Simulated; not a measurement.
# Rh4Y2, r2SCAN: a self-consistent calculation at fixed positions

Program: an electronic-structure code (development build), plane waves with its own PAW datasets. The cell matches entry 1523667 of the Crystallography Open Database, at 1.034 times its volume per atom.

## Input

Lengths are in Å, energies in eV and positions fractional. Keys for the starting density, mixing and convergence are left out.

```yaml
crystal:
  lattice:
    - [0.0, 3.79060844, 3.79060844]
    - [3.79060844, 0.0, 3.79060844]
    - [3.79060844, 3.79060844, 0.0]
  atoms:
    - { symbol: Rh, position: [0.625, 0.625, 0.625] }
    - { symbol: Rh, position: [0.125, 0.625, 0.625] }
    - { symbol: Rh, position: [0.625, 0.625, 0.125] }
    - { symbol: Rh, position: [0.625, 0.125, 0.625] }
    - { symbol: "Y", position: [0.0, 0.0, 0.0] }
    - { symbol: "Y", position: [0.25, 0.25, 0.25] }
kpoints:
  mp_grid: { grid: [4, 4, 4], shift: [0.0, 0.0, 0.0] }
magnetization:
  spin_polarized: false
scf:
  occupations: { method: fermi_dirac }
  lower_state_search: "off"
hamiltonian:
  pseudopotentials: { kind: paw }
  xc: r2scan
basis:
  ecutwfc: 500
```

## Result

- Free energy: -33385.1118 eV per cell, -5564.1853 eV per atom (its zero depends on the PAW datasets)
- Energy extrapolated to zero smearing: -33385.0380 eV per cell
- Valence electrons: 90
- k-points at the start of the run: 8
- Spin: not polarised

Electrons near each atom are the smooth valence density's integral over a sphere (radii in Å: Rh 1.40, Y 1.40). The spheres may overlap, only waves up to 11 Å⁻¹ are summed, and the values aren't ionic charges.

| Atom | Electrons |
|---|---|
| Rh 1 | 16.36 |
| Rh 2 | 16.36 |
| Rh 3 | 16.36 |
| Rh 4 | 16.36 |
| Y 5 | 8.89 |
| Y 6 | 8.89 |

Long-wave Fourier components of the smooth valence density, as its integral over the cell times exp(-iG·r), in electrons:

| h k l | d, Å | Re | Im |
|---|---|---|---|
| 0 0 1 | 4.377 | -11.8 | 11.8 |
| 0 1 0 | 4.377 | -11.8 | 11.8 |
| 1 0 0 | 4.377 | -11.8 | 11.8 |
| 1 1 1 | 4.377 | -11.8 | -11.8 |
| 1 1 2 | 2.680 | 8.94 | 0.00 |
| 1 2 1 | 2.680 | 8.94 | 0.00 |
| 1 -1 0 | 2.680 | 8.94 | 0.00 |
| 2 1 1 | 2.680 | 8.94 | 0.00 |
| 0 1 -1 | 2.680 | 8.94 | 0.00 |
| 1 0 -1 | 2.680 | 8.94 | 0.00 |
| 0 2 1 | 2.286 | 15.0 | 15.0 |
| 1 2 0 | 2.286 | 15.0 | 15.0 |
| 1 -1 1 | 2.286 | 15.0 | -15.0 |
| 1 -1 -1 | 2.286 | 15.0 | 15.0 |

This state isn't known to be the ground state.
